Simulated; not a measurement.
# Ca4O6Cu2, r2SCAN: a self-consistent calculation at fixed positions

Program: an electronic-structure code (development build), plane waves with its own PAW datasets. The cell matches entry 1525978 of the Crystallography Open Database, at 0.972 times its volume per atom.

## Input

Lengths are in Å, energies in eV and positions fractional. Keys for the starting density, mixing and convergence are left out.

```yaml
crystal:
  lattice:
    - [-12.11368832, 3.72721252, 3.22107232]
    - [6.05684416, -1.86360626, 1.61053616]
    - [6.05684416, 1.86360626, -1.61053616]
  atoms:
    - { symbol: Ca, position: [0.25, 0.161, 0.661] }
    - { symbol: Ca, position: [0.75, 0.161, 0.661] }
    - { symbol: Ca, position: [0.25, 0.839, 0.339] }
    - { symbol: Ca, position: [0.75, 0.839, 0.339] }
    - { symbol: O, position: [0.0, 0.0, 0.0] }
    - { symbol: O, position: [0.5, 0.0, 0.0] }
    - { symbol: Cu, position: [0.25, 0.0, 0.5] }
    - { symbol: Cu, position: [0.75, 0.0, 0.5] }
    - { symbol: O, position: [0.25, 0.339, 0.839] }
    - { symbol: O, position: [0.75, 0.339, 0.839] }
    - { symbol: O, position: [0.25, 0.661, 0.161] }
    - { symbol: O, position: [0.75, 0.661, 0.161] }
kpoints:
  mp_grid: { grid: [4, 6, 5], shift: [0.0, 0.0, 0.0] }
magnetization:
  spin_polarized: true
scf:
  occupations: { method: tetrahedron }
hamiltonian:
  pseudopotentials: { kind: paw }
  xc: r2scan
basis:
  ecutwfc: 500
```

## Result

- Free energy: -23955.2721 eV per cell, -1996.2727 eV per atom (its zero depends on the PAW datasets)
- Valence electrons: 114
- k-points at the start of the run: 62 (the crystal's symmetry wasn't imposed)
- Spin: collinear
- Total spin moment of the cell: about 2.0 μB

Electrons near each atom are the smooth valence density's integral over a sphere (radii in Å: Ca 1.40, O 0.95, Cu 1.40). The spheres may overlap, only waves up to 11 Å⁻¹ are summed, and the values aren't ionic charges. The spin moments are the program's own, from other spheres that don't overlap.

| Atom | Electrons | Spin moment, μB |
|---|---|---|
| Ca 1 | 9.27 | 0.00 |
| Ca 2 | 9.27 | 0.00 |
| Ca 3 | 9.27 | 0.00 |
| Ca 4 | 9.27 | 0.00 |
| O 5 | 5.58 | 0.54 |
| O 6 | 5.59 | 0.49 |
| Cu 7 | 19.95 | 0.08 |
| Cu 8 | 19.95 | 0.08 |
| O 9 | 5.64 | 0.20 |
| O 10 | 5.64 | 0.21 |
| O 11 | 5.64 | 0.21 |
| O 12 | 5.64 | 0.20 |

Long-wave Fourier components of the smooth valence density, as its integral over the cell times exp(-iG·r), in electrons:

| h k l | d, Å | Re | Im |
|---|---|---|---|
| 2 -1 -1 | 6.057 | 21.8 | 0.00 |
| 0 0 1 | 3.562 | -24.1 | 0.00 |
| 2 -1 0 | 3.562 | -24.1 | 0.00 |
| 0 1 0 | 3.113 | 41.2 | 0.00 |
| 2 0 -1 | 3.113 | 41.2 | 0.00 |
| 3 -2 -1 | 3.110 | -0.03 | 0.00 |
| 3 -1 -2 | 3.110 | -0.04 | 0.00 |
| 4 -2 -2 | 3.028 | 12.7 | 0.00 |
| 2 -1 -2 | 2.739 | -15.8 | 0.00 |
| 4 -2 -1 | 2.739 | -15.8 | 0.00 |
| 3 -2 -2 | 2.572 | -0.08 | 0.00 |
| 5 -2 -2 | 2.572 | -0.08 | 0.00 |
| 2 -2 -1 | 2.518 | 31.0 | 0.00 |
| 4 -1 -2 | 2.518 | 31.0 | 0.00 |

This state isn't known to be the ground state.
